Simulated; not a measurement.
# SrN2C, r2SCAN0: a self-consistent calculation at fixed positions

Program: an electronic-structure code (development build), plane waves with its own PAW datasets. The cell is strained, with displaced atoms. It was generated, and needn't be a real material.

## Input

Lengths are in Å, energies in eV and positions fractional. Keys for the starting density, mixing and convergence are left out.

```yaml
crystal:
  lattice:
    - [1.885079, 3.406965, -0.014719]
    - [-2.001685, 3.474287, -0.020201]
    - [-1.955905, 1.155114, 4.986849]
  atoms:
    - { symbol: Sr, position: [0.516292, 0.000956, 0.526493] }
    - { symbol: "N", position: [0.084986, 0.808096, 0.231051] }
    - { symbol: "N", position: [0.938064, 0.153768, 0.759479] }
    - { symbol: C, position: [0.929664, 0.035807, 0.976172] }
kpoints:
  mp_grid: { grid: [4, 4, 2], shift: [0, 0, 0] }
magnetization:
  spin_polarized: false
scf:
  occupations: { method: fermi_dirac }
hamiltonian:
  pseudopotentials: { kind: paw }
  xc: r2scan0
basis:
  ecutwfc: 500
```

## Result

The hybrid ran on the mesh above. Its free energy and density were then corrected to a 6×6×4 mesh, by adding the change that an r2SCAN run showed between the two meshes.

- Free energy: -4577.9408 eV per cell, -1144.4852 eV per atom (its zero depends on the PAW datasets)
- Valence electrons: 24
- k-points at the start of the run: 20
- Spin: not polarised

Electrons near each atom are the smooth valence density's integral over a sphere (radii in Å: Sr 1.40, N 1.02, C 1.06). The spheres may overlap, only waves up to 11 Å⁻¹ are summed, and the values aren't ionic charges.

| Atom | Electrons |
|---|---|
| Sr 1 | 8.06 |
| N 2 | 5.21 |
| N 3 | 5.66 |
| C 4 | 5.45 |

Long-wave Fourier components of the smooth valence density, as the integral over the cell of the density times exp(-iG·r), in electrons:

| h k l | d, Å | Re | Im |
|---|---|---|---|
| 0 0 1 | 4.995 | -3.24 | 1.52 |
| 1 1 0 | 3.359 | 3.31 | 1.34 |
| 0 1 1 | 3.341 | 4.20 | 1.81 |
| 1 0 0 | 3.253 | 3.76 | 1.05 |
| 0 1 0 | 3.130 | 10.4 | -0.12 |
| 1 1 1 | 3.114 | 11.5 | -0.13 |
| 1 0 -1 | 3.049 | 10.5 | 0.47 |
| 1 1 -1 | 2.546 | 2.37 | 0.19 |
| 0 1 2 | 2.522 | 3.37 | -1.33 |
| 0 0 2 | 2.498 | -0.84 | -1.06 |
| 1 0 1 | 2.487 | 2.70 | 0.06 |
| 0 1 -1 | 2.266 | -6.11 | -1.52 |
| 1 1 2 | 2.248 | -5.12 | 1.72 |
| 1 0 -2 | 2.232 | -5.58 | -0.14 |

This state isn't known to be the ground state.
